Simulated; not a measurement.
# LaS, r2SCAN: a self-consistent calculation at fixed positions

Program: an electronic-structure code (development build), plane waves with its own PAW datasets. The cell is a known structure type with other elements put in, at an estimated volume. It was generated, and needn't be a real material.

## Input

Lengths are in Å, energies in eV and positions fractional. Keys for the starting density, mixing and convergence are left out.

```yaml
crystal:
  lattice:
    - [0.0, 2.905276, 2.905276]
    - [2.905276, 0.0, 2.905276]
    - [2.905276, 2.905276, 0.0]
  atoms:
    - { symbol: La, position: [0.0, 0.0, 0.0] }
    - { symbol: S, position: [0.5, 0.5, 0.5] }
kpoints:
  mp_grid: { grid: [5, 5, 5], shift: [0.0, 0.0, 0.0] }
magnetization:
  spin_polarized: false
scf:
  occupations: { method: gaussian, width: 0.2963 }
  lower_state_search: "off"
hamiltonian:
  pseudopotentials: { kind: paw }
  xc: r2scan
basis:
  ecutwfc: 500
```

## Result

- Free energy: -7175.3802 eV per cell, -3587.6901 eV per atom (its zero depends on the PAW datasets)
- Energy extrapolated to zero smearing: -7175.3584 eV per cell
- Valence electrons: 17
- k-points at the start of the run: 10
- Spin: not polarised

Electrons near each atom are the smooth valence density's integral over a sphere (radii in Å: La 1.40, S 1.32). The spheres may overlap, only waves up to 11 Å⁻¹ are summed, and the values aren't ionic charges.

| Atom | Electrons |
|---|---|
| La 1 | 8.25 |
| S 2 | 5.51 |

Long-wave Fourier components of the smooth valence density, as its integral over the cell times exp(-iG·r), in electrons:

| h k l | d, Å | Re | Im |
|---|---|---|---|
| 0 0 1 | 3.355 | 1.57 | 0.00 |
| 0 1 0 | 3.355 | 1.57 | 0.00 |
| 1 0 0 | 3.355 | 1.57 | 0.00 |
| 1 1 1 | 3.355 | 1.57 | 0.00 |
| 0 1 1 | 2.905 | 6.30 | 0.00 |
| 1 0 1 | 2.905 | 6.30 | 0.00 |
| 1 1 0 | 2.905 | 6.30 | 0.00 |
| 0 1 -1 | 2.054 | 2.45 | 0.00 |
| 1 0 -1 | 2.054 | 2.45 | 0.00 |
| 1 1 2 | 2.054 | 2.45 | 0.00 |
| 1 2 1 | 2.054 | 2.45 | 0.00 |
| 1 -1 0 | 2.054 | 2.45 | 0.00 |
| 2 1 1 | 2.054 | 2.45 | 0.00 |
| 0 1 2 | 1.752 | 0.45 | 0.00 |

This state isn't known to be the ground state.
